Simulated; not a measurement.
# FeSc3C4, a composed functional: a self-consistent calculation at fixed positions

Program: an electronic-structure code (development build), plane waves with its own PAW datasets. The cell is a slab in vacuum. It was generated, and needn't be a real material.

## Input

Lengths are in Å, energies in eV and positions fractional. Keys for the starting density, mixing and convergence are left out.

```yaml
crystal:
  lattice:
    - [5.68685, 0.0, 0.0]
    - [2.887603, 6.252739, 0.0]
    - [0.0, 0.0, 10.327634]
  atoms:
    - { symbol: Fe, position: [0.936116, 0.995783, 0.045109] }
    - { symbol: Sc, position: [0.438318, 0.001906, 0.044872] }
    - { symbol: Sc, position: [0.556663, 0.376011, 0.173958] }
    - { symbol: Sc, position: [0.931793, 0.636133, 0.179199] }
    - { symbol: C, position: [0.269447, 0.748904, 0.128] }
    - { symbol: C, position: [0.482327, 0.750747, 0.226222] }
    - { symbol: C, position: [0.231609, 0.249947, 0.222336] }
    - { symbol: C, position: [0.022978, 0.238337, 0.129156] }
kpoints:
  mp_grid: { grid: [4, 3, 1], shift: [0.5, 0.5, 0.0] }
magnetization:
  spin_polarized: false
scf:
  occupations: { method: fermi_dirac }
  lower_state_search: "off"
hamiltonian:
  pseudopotentials: { kind: paw }
  xc: { exchange: pbe, correlation: lyp }
basis:
  ecutwfc: 420
```

## Result

- Free energy: -11889.2784 eV per cell, -1486.1598 eV per atom (its zero depends on the PAW datasets)
- Energy extrapolated to zero smearing: -11889.1089 eV per cell
- Valence electrons: 65
- k-points at the start of the run: 6
- Spin: not polarised

Electrons near each atom are the smooth valence density's integral over a sphere (radii in Å: Fe 1.40, Sc 1.40, C 1.06). The spheres may overlap, only waves up to 11 Å⁻¹ are summed, and the values aren't ionic charges.

| Atom | Electrons |
|---|---|
| Fe 1 | 15.53 |
| Sc 2 | 9.51 |
| Sc 3 | 9.46 |
| Sc 4 | 9.44 |
| C 5 | 3.73 |
| C 6 | 3.62 |
| C 7 | 3.66 |
| C 8 | 3.74 |

Long-wave Fourier components of the smooth valence density, as its integral over the cell times exp(-iG·r), in electrons:

| h k l | d, Å | Re | Im |
|---|---|---|---|
| 0 0 1 | 10.328 | 40.5 | -38.9 |
| 0 1 0 | 6.253 | 11.6 | 0.78 |
| 0 1 1 | 5.349 | 17.4 | 4.22 |
| 0 1 -1 | 5.349 | 16.3 | -3.75 |
| 1 1 0 | 5.191 | 4.86 | 2.35 |
| 0 0 2 | 5.164 | 2.05 | -35.3 |
| 1 0 0 | 5.163 | 4.62 | 1.32 |
| 1 1 1 | 4.638 | 7.08 | 2.42 |
| 1 1 -1 | 4.638 | 5.88 | 3.21 |
| 1 0 1 | 4.618 | 6.08 | 1.67 |
| 1 0 -1 | 4.618 | 6.04 | 2.35 |
| 0 1 2 | 3.982 | 24.0 | -3.40 |
| 0 1 -2 | 3.982 | 23.7 | 2.76 |
| 1 1 2 | 3.661 | 8.99 | -2.81 |

This state isn't known to be the ground state.
